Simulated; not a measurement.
# F8Na2Au2, a composed functional: a self-consistent calculation at fixed positions

Program: an electronic-structure code (development build), plane waves with its own PAW datasets. The cell is strained, with displaced atoms. It was generated, and needn't be a real material.

## Input

Lengths are in Å, energies in eV and positions fractional. Keys for the starting density, mixing and convergence are left out.

```yaml
crystal:
  lattice:
    - [0.014276, 5.612876, -0.015585]
    - [5.622619, 0.014276, 0.001425]
    - [2.817122, 2.828069, -5.199681]
  atoms:
    - { symbol: F, position: [0.848309, 0.307017, 0.716724] }
    - { symbol: F, position: [0.301983, 0.4715, 0.748499] }
    - { symbol: F, position: [0.476884, 0.958835, 0.715689] }
    - { symbol: F, position: [0.969962, 0.826488, 0.730153] }
    - { symbol: F, position: [0.68762, 0.546119, 0.272161] }
    - { symbol: F, position: [0.191217, 0.679905, 0.294567] }
    - { symbol: F, position: [0.043109, 0.194816, 0.27329] }
    - { symbol: F, position: [0.535895, 0.02859, 0.269943] }
    - { symbol: Na, position: [0.233234, 0.242475, 0.513584] }
    - { symbol: Na, position: [0.751802, 0.733116, 0.501731] }
    - { symbol: Au, position: [0.524462, 0.99351, 0.00605] }
    - { symbol: Au, position: [0.993584, 0.519454, 0.991774] }
kpoints:
  mp_grid: { grid: [4, 4, 4], shift: [0.5, 0.0, 0.5] }
magnetization:
  spin_polarized: false
scf:
  occupations: { method: fermi_dirac }
  lower_state_search: "off"
hamiltonian:
  pseudopotentials: { kind: paw }
  xc: { exchange: { b88: 0.61, rpw86: 0.39 }, correlation: pbe }
basis:
  ecutwfc: 420
```

## Result

- Free energy: -35886.3145 eV per cell, -2990.5262 eV per atom (its zero depends on the PAW datasets)
- Energy extrapolated to zero smearing: -35886.3142 eV per cell
- Valence electrons: 112
- k-points at the start of the run: 32
- Spin: not polarised

Electrons near each atom are the smooth valence density's integral over a sphere (radii in Å: F 0.96, Na 1.40, Au 1.40). The spheres may overlap, only waves up to 11 Å⁻¹ are summed, and the values aren't ionic charges.

| Atom | Electrons |
|---|---|
| F 1 | 6.67 |
| F 2 | 6.72 |
| F 3 | 6.64 |
| F 4 | 6.73 |
| F 5 | 6.70 |
| F 6 | 6.65 |
| F 7 | 6.64 |
| F 8 | 6.74 |
| Na 9 | 8.44 |
| Na 10 | 8.33 |
| Au 11 | 17.94 |
| Au 12 | 18.17 |

Long-wave Fourier components of the smooth valence density, as the integral over the cell of the density times exp(-iG·r), in electrons:

| h k l | d, Å | Re | Im |
|---|---|---|---|
| 0 0 1 | 5.192 | 7.51 | 1.05 |
| 1 0 1 | 4.949 | -0.21 | 6.10 |
| 0 1 0 | 4.946 | -0.13 | 3.07 |
| 0 1 1 | 4.943 | 0.45 | 1.36 |
| 1 0 0 | 4.926 | 2.50 | 2.07 |
| 1 1 1 | 3.982 | -23.4 | 5.52 |
| 1 -1 0 | 3.962 | -22.8 | 3.79 |
| 1 1 2 | 3.166 | -38.2 | 3.85 |
| 1 -1 1 | 3.156 | -35.5 | 0.68 |
| 1 1 0 | 3.155 | -37.2 | -0.21 |
| 1 -1 -1 | 3.143 | -32.3 | 0.52 |
| 1 0 2 | 2.954 | 2.02 | 5.12 |
| 0 1 -1 | 2.949 | -0.59 | 1.62 |
| 0 1 2 | 2.947 | -3.09 | -3.04 |

This state isn't known to be the ground state.
